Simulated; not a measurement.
# Au2La2Te2, PBE: a self-consistent calculation at fixed positions

Program: an electronic-structure code (development build), plane waves with its own PAW datasets. The cell is a known structure type with other elements put in, then strained and with its atoms displaced. It was generated, and needn't be a real material.

## Input

Lengths are in Å, energies in eV and positions fractional. Keys for the starting density, mixing and convergence are left out.

```yaml
crystal:
  lattice:
    - [2.395481, 4.041524, 0.029451]
    - [-2.355405, 4.018386, 0.011737]
    - [0.037151, 0.049874, 9.671566]
  atoms:
    - { symbol: Au, position: [0.317253, 0.37555, 0.236175] }
    - { symbol: Au, position: [0.653057, 0.607765, 0.732838] }
    - { symbol: La, position: [0.036643, 0.002793, 0.002333] }
    - { symbol: La, position: [0.123458, 0.96435, 0.534066] }
    - { symbol: Te, position: [0.284793, 0.412631, 0.763922] }
    - { symbol: Te, position: [0.660604, 0.637009, 0.222162] }
kpoints:
  mp_grid: { grid: [5, 5, 2], shift: [0.5, 0.5, 0.0] }
magnetization:
  spin_polarized: false
scf:
  occupations: { method: fermi_dirac }
  lower_state_search: "off"
hamiltonian:
  pseudopotentials: { kind: paw }
  xc: pbe
basis:
  ecutwfc: 420
```

## Result

- Free energy: -52761.4967 eV per cell, -8793.5828 eV per atom (its zero depends on the PAW datasets)
- Energy extrapolated to zero smearing: -52761.4209 eV per cell
- Valence electrons: 92
- k-points at the start of the run: 26
- Spin: not polarised

Electrons near each atom are the smooth valence density's integral over a sphere (radii in Å: Au 1.40, La 1.40, Te 1.40). The spheres may overlap, only waves up to 11 Å⁻¹ are summed, and the values aren't ionic charges.

| Atom | Electrons |
|---|---|
| Au 1 | 17.95 |
| Au 2 | 18.13 |
| La 3 | 8.15 |
| La 4 | 8.16 |
| Te 5 | 14.39 |
| Te 6 | 14.23 |

Long-wave Fourier components of the smooth valence density, as its integral over the cell times exp(-iG·r), in electrons:

| h k l | d, Å | Re | Im |
|---|---|---|---|
| 0 0 1 | 9.671 | 3.78 | 2.10 |
| 0 0 2 | 4.835 | -41.5 | -11.4 |
| 1 0 0 | 4.110 | -12.9 | -8.53 |
| 0 1 0 | 4.075 | -27.3 | 2.89 |
| 1 1 0 | 4.030 | -2.51 | -5.57 |
| 1 0 1 | 3.799 | -2.28 | 2.84 |
| 1 0 -1 | 3.767 | 3.63 | -1.17 |
| 0 1 -1 | 3.757 | 3.06 | 0.01 |
| 0 1 1 | 3.754 | -6.03 | -4.31 |
| 1 1 1 | 3.733 | 5.85 | 7.60 |
| 1 1 -1 | 3.706 | -6.71 | -1.31 |
| 0 0 3 | 3.224 | -5.84 | 1.77 |
| 1 0 2 | 3.150 | 29.0 | 1.53 |
| 0 1 -2 | 3.118 | 35.6 | -2.54 |

This state isn't known to be the ground state.
